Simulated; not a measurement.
# Ni2F4, a composed functional: a self-consistent calculation at fixed positions

Program: an electronic-structure code (development build), plane waves with its own PAW datasets. The cell is a known structure type with other elements put in, then strained and with its atoms displaced. It was generated, and needn't be a real material.

## Input

Lengths are in Å, energies in eV and positions fractional. Keys for the starting density, mixing and convergence are left out.

```yaml
crystal:
  lattice:
    - [4.41913, -0.039201, 0.007464]
    - [-0.038774, 4.4733, -0.007406]
    - [-0.365902, -0.002086, 3.340104]
  atoms:
    - { symbol: Ni, position: [0.998353, 0.007731, 0.009285], spin: 2.0 }
    - { symbol: Ni, position: [0.493171, 0.50373, 0.515837], spin: -2.0 }
    - { symbol: F, position: [0.291569, 0.302339, 0.035797] }
    - { symbol: F, position: [0.201848, 0.797897, 0.449317] }
    - { symbol: F, position: [0.695217, 0.700283, 0.954653] }
    - { symbol: F, position: [0.804315, 0.200955, 0.546081] }
kpoints:
  mp_grid: { grid: [4, 4, 5], shift: [0, 0, 0] }
magnetization:
  spin_polarized: true
scf:
  occupations: { method: fermi_dirac }
hamiltonian:
  pseudopotentials: { kind: paw }
  xc:
    exchange: hjs_pbesol
    correlation: pbesol
    exx: { coeff: 0.27, omega: 0.202 }
basis:
  ecutwfc: 420
```

## Result

- Free energy: -14840.9687 eV per cell, -2473.4948 eV per atom (its zero depends on the PAW datasets)
- Energy extrapolated to zero smearing: -14840.9687 eV per cell
- Valence electrons: 64
- k-points at the start of the run: 42
- Spin: collinear
- Total spin moment of the cell: about 0.0 μB

Electrons near each atom are the smooth valence density's integral over a sphere (radii in Å: Ni 1.38, F 0.96). The spheres may overlap, only waves up to 11 Å⁻¹ are summed, and the values aren't ionic charges. The spin moments are the program's own, from other spheres that don't overlap.

| Atom | Electrons | Spin moment, μB |
|---|---|---|
| Ni 1 | 17.93 | 1.70 |
| Ni 2 | 17.82 | -1.71 |
| F 3 | 6.81 | -0.02 |
| F 4 | 6.80 | 0.01 |
| F 5 | 6.81 | -0.02 |
| F 6 | 6.79 | 0.03 |

Long-wave Fourier components of the smooth valence density, as its integral over the cell times exp(-iG·r), in electrons:

| h k l | d, Å | Re | Im |
|---|---|---|---|
| 0 1 0 | 4.473 | -0.20 | -0.33 |
| 1 0 0 | 4.393 | 0.25 | -0.73 |
| 0 0 1 | 3.341 | 0.20 | 0.75 |
| 1 -1 0 | 3.162 | 29.4 | 2.49 |
| 1 1 0 | 3.107 | 29.2 | -0.74 |
| 1 0 -1 | 2.808 | 25.2 | 2.75 |
| 0 1 -1 | 2.681 | 18.8 | 1.18 |
| 0 1 1 | 2.672 | 19.6 | -3.04 |
| 1 0 1 | 2.532 | 13.5 | -1.63 |
| 1 -1 -1 | 2.388 | 18.2 | -0.74 |
| 1 1 -1 | 2.369 | -17.8 | -0.93 |
| 0 2 0 | 2.236 | 8.28 | -1.58 |
| 1 -1 1 | 2.215 | 13.9 | 1.04 |
| 2 0 0 | 2.197 | 8.30 | 0.87 |

This state isn't known to be the ground state.
